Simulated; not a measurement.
# Ru2LaSi2, r2SCAN: a self-consistent calculation at fixed positions

Program: an electronic-structure code (development build), plane waves with its own PAW datasets. The cell is a known structure type with other elements put in, at an estimated volume. It was generated, and needn't be a real material.

## Input

Lengths are in Å, energies in eV and positions fractional. Keys for the starting density, mixing and convergence are left out.

```yaml
crystal:
  lattice:
    - [0.0, 4.247384, 0.0]
    - [4.247384, 0.0, 0.0]
    - [2.123692, 2.123692, -4.93434]
  atoms:
    - { symbol: Ru, position: [0.75, 0.25, 0.5] }
    - { symbol: Ru, position: [0.25, 0.75, 0.5] }
    - { symbol: La, position: [0.0, 0.0, 0.0] }
    - { symbol: Si, position: [0.371, 0.371, 0.258] }
    - { symbol: Si, position: [0.629, 0.629, 0.742] }
kpoints:
  mp_grid: { grid: [5, 5, 4], shift: [0.0, 0.0, 0.0] }
magnetization:
  spin_polarized: false
scf:
  occupations: { method: fermi_dirac }
  lower_state_search: "off"
hamiltonian:
  pseudopotentials: { kind: paw }
  xc: r2scan
basis:
  ecutwfc: 500
```

## Result

- Free energy: -19328.8140 eV per cell, -3865.7628 eV per atom (its zero depends on the PAW datasets)
- Energy extrapolated to zero smearing: -19328.7694 eV per cell
- Valence electrons: 51
- k-points at the start of the run: 33
- Spin: not polarised

Electrons near each atom are the smooth valence density's integral over a sphere (radii in Å: Ru 1.40, La 1.40, Si 1.40). The spheres may overlap, only waves up to 11 Å⁻¹ are summed, and the values aren't ionic charges.

| Atom | Electrons |
|---|---|
| Ru 1 | 15.37 |
| Ru 2 | 15.37 |
| La 3 | 8.21 |
| Si 4 | 3.80 |
| Si 5 | 3.80 |

Long-wave Fourier components of the smooth valence density, as its integral over the cell times exp(-iG·r), in electrons:

| h k l | d, Å | Re | Im |
|---|---|---|---|
| 0 0 1 | 4.934 | -19.4 | 0.00 |
| 0 1 0 | 3.901 | 3.17 | 0.00 |
| 0 1 1 | 3.901 | 3.17 | 0.00 |
| 1 0 0 | 3.901 | 3.17 | 0.00 |
| 1 0 1 | 3.901 | 3.17 | 0.00 |
| 1 1 1 | 3.003 | -13.3 | 0.00 |
| 1 -1 0 | 3.003 | -13.3 | 0.00 |
| 0 1 2 | 2.601 | 4.01 | 0.00 |
| 0 1 -1 | 2.601 | 4.01 | 0.00 |
| 1 0 2 | 2.601 | 4.01 | 0.00 |
| 1 0 -1 | 2.601 | 4.01 | 0.00 |
| 1 1 0 | 2.566 | 19.2 | 0.00 |
| 1 1 2 | 2.566 | 19.2 | 0.00 |
| 1 -1 1 | 2.566 | 19.2 | 0.00 |

This state isn't known to be the ground state.
